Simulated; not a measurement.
# SiFe2O4, r2SCAN with spin-orbit coupling: a self-consistent calculation at fixed positions

Program: an electronic-structure code (development build), plane waves with its own PAW datasets. The cell is a known structure type with other elements put in, at an estimated volume. It was generated, and needn't be a real material.

## Input

Lengths are in Å, energies in eV and positions fractional. Keys for the starting density, mixing and convergence are left out.

```yaml
crystal:
  lattice:
    - [0.0, 3.335411, 0.0]
    - [3.335411, 0.0, 0.0]
    - [1.667705, 1.667705, -4.965106]
  atoms:
    - { symbol: Si, position: [0.0, 0.0, 0.0] }
    - { symbol: Fe, position: [0.374, 0.374, 0.252], spin: 4, spin_axis: [0.3034, 0.3034, -0.90327] }
    - { symbol: Fe, position: [0.626, 0.626, 0.748], spin: 4, spin_axis: [0.3034, 0.3034, -0.90327] }
    - { symbol: O, position: [0.5, 0.0, 0.0] }
    - { symbol: O, position: [0.0, 0.5, 0.0] }
    - { symbol: O, position: [0.1647, 0.1647, 0.6706] }
    - { symbol: O, position: [0.8353, 0.8353, 0.3294] }
kpoints:
  mp_grid: { grid: [6, 6, 4], shift: [0.0, 0.0, 0.0] }
magnetization:
  noncollinear: true
  spin_orbit: true
scf:
  occupations: { method: fermi_dirac, width: 0.0782 }
hamiltonian:
  pseudopotentials: { kind: paw_fr }
  xc: r2scan
basis:
  ecutwfc: 500
```

## Result

- Free energy: -11880.5212 eV per cell, -1697.2173 eV per atom (its zero depends on the PAW datasets)
- Energy extrapolated to zero smearing: -11880.5013 eV per cell
- Valence electrons: 60
- k-points at the start of the run: 47
- Spin: spinor wavefunctions
- Total spin moment of the cell: about (2.4, 2.4, -7.2) μB

Electrons near each atom are the smooth valence density's integral over a sphere (radii in Å: Si 1.40, Fe 1.40, O 0.95). The spheres may overlap, only waves up to 11 Å⁻¹ are summed, and the values aren't ionic charges. The spin moments are the program's own, under a smooth weight round each atom that overlaps its neighbours', so an atom can show some of a neighbour's spin and they needn't add up to the total.

| Atom | Electrons | Spin moment (x, y, z), μB |
|---|---|---|
| Si 1 | 9.36 | 0.04, 0.04, -0.12 |
| Fe 2 | 15.77 | 1.05, 1.05, -3.12 |
| Fe 3 | 15.77 | 1.05, 1.05, -3.12 |
| O 4 | 6.21 | 0.15, 0.15, -0.46 |
| O 5 | 6.21 | 0.15, 0.15, -0.46 |
| O 6 | 5.93 | 0.11, 0.11, -0.32 |
| O 7 | 5.93 | 0.11, 0.11, -0.32 |

Long-wave Fourier components of the smooth valence density, as the integral over the cell of the density times exp(-iG·r), in electrons:

| h k l | d, Å | Re | Im |
|---|---|---|---|
| 0 0 1 | 4.965 | 7.59 | 0.00 |
| 0 1 0 | 3.162 | -10.5 | 0.00 |
| 1 0 0 | 3.162 | -10.5 | 0.00 |
| 0 1 1 | 3.162 | -10.5 | 0.00 |
| 1 0 1 | 3.162 | -10.5 | 0.00 |
| 0 0 2 | 2.483 | -16.2 | 0.00 |
| 1 -1 0 | 2.358 | 19.9 | 0.00 |
| 1 1 1 | 2.358 | 19.9 | 0.00 |
| 0 1 -1 | 2.349 | 6.78 | 0.00 |
| 1 0 -1 | 2.349 | 6.78 | 0.00 |
| 0 1 2 | 2.349 | 6.78 | 0.00 |
| 1 0 2 | 2.349 | 6.78 | 0.00 |
| 1 1 0 | 2.130 | -9.94 | 0.00 |
| 1 -1 1 | 2.130 | -9.94 | 0.00 |

This state isn't known to be the ground state.
